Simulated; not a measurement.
# CrCo3N, a composed functional: a self-consistent calculation at fixed positions

Program: an electronic-structure code (development build), plane waves with its own PAW datasets. The cell is a known structure type with other elements put in, at an estimated volume. It was generated, and needn't be a real material.

## Input

Lengths are in Å, energies in eV and positions fractional. Keys for the starting density, mixing and convergence are left out.

```yaml
crystal:
  lattice:
    - [3.63696194, 0.0, 0.0]
    - [0.0, 3.63696194, 0.0]
    - [0.0, 0.0, 3.63696194]
  atoms:
    - { symbol: Cr, position: [0.0, 0.0, 0.0], spin: 3.0 }
    - { symbol: Co, position: [0.0, 0.5, 0.5], spin: 3.0 }
    - { symbol: Co, position: [0.5, 0.0, 0.5], spin: 3.0 }
    - { symbol: Co, position: [0.5, 0.5, 0.0], spin: 3.0 }
    - { symbol: "N", position: [0.5, 0.5, 0.5] }
kpoints:
  mp_grid: { grid: [5, 5, 5], shift: [0, 0, 0] }
magnetization:
  spin_polarized: true
scf:
  occupations: { method: cold, width: 0.202 }
hamiltonian:
  pseudopotentials: { kind: paw }
  xc:
    exchange: pbe
    correlation: pbe
    exx: { coeff: 0.233, omega: 0.217 }
basis:
  ecutwfc: 420
```

## Result

- Free energy: -19132.2420 eV per cell, -3826.4484 eV per atom (its zero depends on the PAW datasets)
- Energy extrapolated to zero smearing: -19132.2459 eV per cell
- Valence electrons: 70
- k-points at the start of the run: 10
- Spin: collinear
- Total spin moment of the cell: about 7.8 μB

Electrons near each atom are the smooth valence density's integral over a sphere (radii in Å: Cr 1.40, Co 1.39, N 1.02). The spheres may overlap, only waves up to 11 Å⁻¹ are summed, and the values aren't ionic charges. The spin moments are the program's own, from other spheres that don't overlap.

| Atom | Electrons | Spin moment, μB |
|---|---|---|
| Cr 1 | 13.69 | 3.18 |
| Co 2 | 17.86 | 1.44 |
| Co 3 | 17.86 | 1.44 |
| Co 4 | 17.86 | 1.44 |
| N 5 | 5.50 | 0.17 |

Long-wave Fourier components of the smooth valence density, as its integral over the cell times exp(-iG·r), in electrons:

| h k l | d, Å | Re | Im |
|---|---|---|---|
| 0 0 1 | 3.637 | -6.89 | 0.00 |
| 0 1 0 | 3.637 | -6.89 | 0.00 |
| 1 0 0 | 3.637 | -6.89 | 0.00 |
| 0 1 1 | 2.572 | -0.31 | 0.00 |
| 0 1 -1 | 2.572 | -0.31 | 0.00 |
| 1 0 1 | 2.572 | -0.31 | 0.00 |
| 1 0 -1 | 2.572 | -0.31 | 0.00 |
| 1 1 0 | 2.572 | -0.31 | 0.00 |
| 1 -1 0 | 2.572 | -0.31 | 0.00 |
| 1 1 1 | 2.100 | 34.6 | 0.00 |
| 1 1 -1 | 2.100 | 34.6 | 0.00 |
| 1 -1 1 | 2.100 | 34.6 | 0.00 |
| 1 -1 -1 | 2.100 | 34.6 | 0.00 |
| 0 0 2 | 1.819 | 34.0 | 0.00 |

This state isn't known to be the ground state.
